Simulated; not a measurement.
# Sb12Mo2H2, a composed functional: a self-consistent calculation at fixed positions

Program: an electronic-structure code (development build), plane waves with its own PAW datasets. The cell is a slab in vacuum. It was generated, and needn't be a real material.

## Input

Lengths are in Å, energies in eV and positions fractional. Keys for the starting density, mixing and convergence are left out.

```yaml
crystal:
  lattice:
    - [7.11531, 0.0, 0.0]
    - [-3.566256, 6.066701, 0.0]
    - [0.0, 0.0, 19.955267]
  atoms:
    - { symbol: Sb, position: [0.922028, 0.043471, 0.242048] }
    - { symbol: Sb, position: [0.577201, 0.43241, 0.531355] }
    - { symbol: Sb, position: [0.028222, 0.37183, 0.121316] }
    - { symbol: Sb, position: [0.722835, 0.666275, 0.417641] }
    - { symbol: Sb, position: [0.640465, 0.328771, 0.127921] }
    - { symbol: Sb, position: [0.306502, 0.674505, 0.418404] }
    - { symbol: Sb, position: [0.515821, 0.103723, 0.248754] }
    - { symbol: Sb, position: [0.147506, 0.374661, 0.53961] }
    - { symbol: Sb, position: [0.922336, 0.494541, 0.252477] }
    - { symbol: Sb, position: [0.557379, 0.821858, 0.542926] }
    - { symbol: Sb, position: [0.646281, 0.92906, 0.129055] }
    - { symbol: Sb, position: [0.243066, 0.22835, 0.415746] }
    - { symbol: Mo, position: [0.780516, 0.241849, 0.189839] }
    - { symbol: Mo, position: [0.421752, 0.556509, 0.482012] }
    - { symbol: H, position: [0.444127, 0.553757, 0.031365] }
    - { symbol: H, position: [0.082665, 0.854267, 0.342905] }
kpoints:
  mp_grid: { grid: [3, 3, 1], shift: [0.0, 0.5, 0.0] }
magnetization:
  spin_polarized: false
scf:
  occupations: { method: gaussian, width: 0.2487 }
  lower_state_search: "off"
hamiltonian:
  pseudopotentials: { kind: paw }
  xc:
    exchange: { pbe: { weight: 1.0, kappa: 1.067, mu: 0.2594 } }
    correlation: pbe
basis:
  ecutwfc: 420
```

## Result

- Free energy: -88230.0011 eV per cell, -5514.3751 eV per atom (its zero depends on the PAW datasets)
- Energy extrapolated to zero smearing: -88229.7566 eV per cell
- Valence electrons: 210
- k-points at the start of the run: 5
- Spin: not polarised

Electrons near each atom are the smooth valence density's integral over a sphere (radii in Å: Sb 1.40, Mo 1.40, H 0.66). The spheres may overlap, only waves up to 11 Å⁻¹ are summed, and the values aren't ionic charges.

| Atom | Electrons |
|---|---|
| Sb 1 | 13.26 |
| Sb 2 | 14.08 |
| Sb 3 | 13.84 |
| Sb 4 | 13.37 |
| Sb 5 | 14.52 |
| Sb 6 | 14.21 |
| Sb 7 | 13.92 |
| Sb 8 | 13.77 |
| Sb 9 | 13.96 |
| Sb 10 | 13.87 |
| Sb 11 | 13.44 |
| Sb 12 | 13.22 |
| Mo 13 | 16.80 |
| Mo 14 | 16.53 |
| H 15 | 0.48 |
| H 16 | 0.49 |

Long-wave Fourier components of the smooth valence density, as its integral over the cell times exp(-iG·r), in electrons:

| h k l | d, Å | Re | Im |
|---|---|---|---|
| 0 0 1 | 19.955 | -57.9 | -103 |
| 0 0 2 | 9.978 | 20.0 | -31.8 |
| 0 0 3 | 6.652 | -81.2 | -1.19 |
| 1 -1 0 | 6.142 | -5.80 | 38.9 |
| 1 0 0 | 6.134 | -23.6 | 24.7 |
| 0 1 0 | 6.067 | -30.4 | -26.6 |
| 1 -1 1 | 5.870 | -38.4 | 10.5 |
| 1 -1 -1 | 5.870 | -47.9 | -42.3 |
| 1 0 1 | 5.863 | 58.4 | 23.2 |
| 1 0 -1 | 5.863 | -1.24 | 41.3 |
| 0 1 1 | 5.804 | 5.19 | -29.9 |
| 0 1 -1 | 5.804 | 59.0 | -19.9 |
| 1 -1 2 | 5.230 | 62.0 | 57.4 |
| 1 -1 -2 | 5.230 | 25.7 | -7.27 |

This state isn't known to be the ground state.
